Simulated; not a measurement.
# Be4Eu4, PBE: a self-consistent calculation at fixed positions

Program: an electronic-structure code (development build), plane waves with its own PAW datasets. The cell is a known structure type with other elements put in, at an estimated volume. It was generated, and needn't be a real material.

## Input

Lengths are in Å, energies in eV and positions fractional. Keys for the starting density, mixing and convergence are left out.

```yaml
crystal:
  lattice:
    - [3.69536082, 6.40054597, 0.0]
    - [-1.84768041, 3.20027299, 0.0]
    - [0.0, 0.0, 5.99781432]
  atoms:
    - { symbol: Be, position: [0.166665, 0.33334, 0.0] }
    - { symbol: Be, position: [0.666665, 0.33334, 0.0] }
    - { symbol: Be, position: [0.33333, 0.66667, 0.5] }
    - { symbol: Be, position: [0.83333, 0.66667, 0.5] }
    - { symbol: Eu, position: [0.166665, 0.33334, 0.3782] }
    - { symbol: Eu, position: [0.666665, 0.33334, 0.3782] }
    - { symbol: Eu, position: [0.33333, 0.66667, 0.8782] }
    - { symbol: Eu, position: [0.83333, 0.66667, 0.8782] }
kpoints:
  mp_grid: { grid: [3, 6, 3], shift: [0.0, 0.0, 0.5] }
magnetization:
  spin_polarized: true
scf:
  occupations: { method: fermi_dirac, width: 0.0771 }
hamiltonian:
  pseudopotentials: { kind: paw }
  xc: pbe
basis:
  ecutwfc: 420
```

## Result

- Free energy: -35417.9961 eV per cell, -4427.2495 eV per atom (its zero depends on the PAW datasets)
- Energy extrapolated to zero smearing: -35417.9264 eV per cell
- Valence electrons: 76
- k-points at the start of the run: 28 (the crystal's symmetry wasn't imposed)
- Spin: collinear
- Total spin moment of the cell: about 0.0 μB

Electrons near each atom are the smooth valence density's integral over a sphere (radii in Å: Be 1.31, Eu 1.40). The spheres may overlap, only waves up to 11 Å⁻¹ are summed, and the values aren't ionic charges. The spin moments are the program's own, from other spheres that don't overlap.

| Atom | Electrons | Spin moment, μB |
|---|---|---|
| Be 1 | 2.59 | -0.11 |
| Be 2 | 2.59 | -0.11 |
| Be 3 | 2.59 | 0.11 |
| Be 4 | 2.59 | 0.11 |
| Eu 5 | 15.29 | 6.31 |
| Eu 6 | 15.29 | 6.31 |
| Eu 7 | 15.29 | -6.31 |
| Eu 8 | 15.29 | -6.31 |

Long-wave Fourier components of the smooth valence density, as its integral over the cell times exp(-iG·r), in electrons:

| h k l | d, Å | Re | Im |
|---|---|---|---|
| 0 1 0 | 3.200 | -21.9 | 0.00 |
| 2 0 0 | 3.200 | -21.9 | 0.00 |
| 2 1 0 | 3.200 | -21.9 | 0.00 |
| 0 0 2 | 2.999 | 4.19 | 38.5 |
| 0 1 1 | 2.824 | -21.9 | 20.9 |
| 0 1 -1 | 2.824 | 21.9 | 20.9 |
| 2 0 1 | 2.824 | -21.9 | 20.9 |
| 2 0 -1 | 2.824 | 21.9 | 20.9 |
| 2 1 1 | 2.824 | 21.9 | -20.9 |
| 2 1 -1 | 2.824 | -21.9 | -20.9 |
| 0 1 2 | 2.188 | -0.77 | -13.7 |
| 0 1 -2 | 2.188 | -0.77 | 13.7 |
| 2 0 2 | 2.188 | -0.77 | -13.7 |
| 2 0 -2 | 2.188 | -0.77 | 13.7 |

This state isn't known to be the ground state.
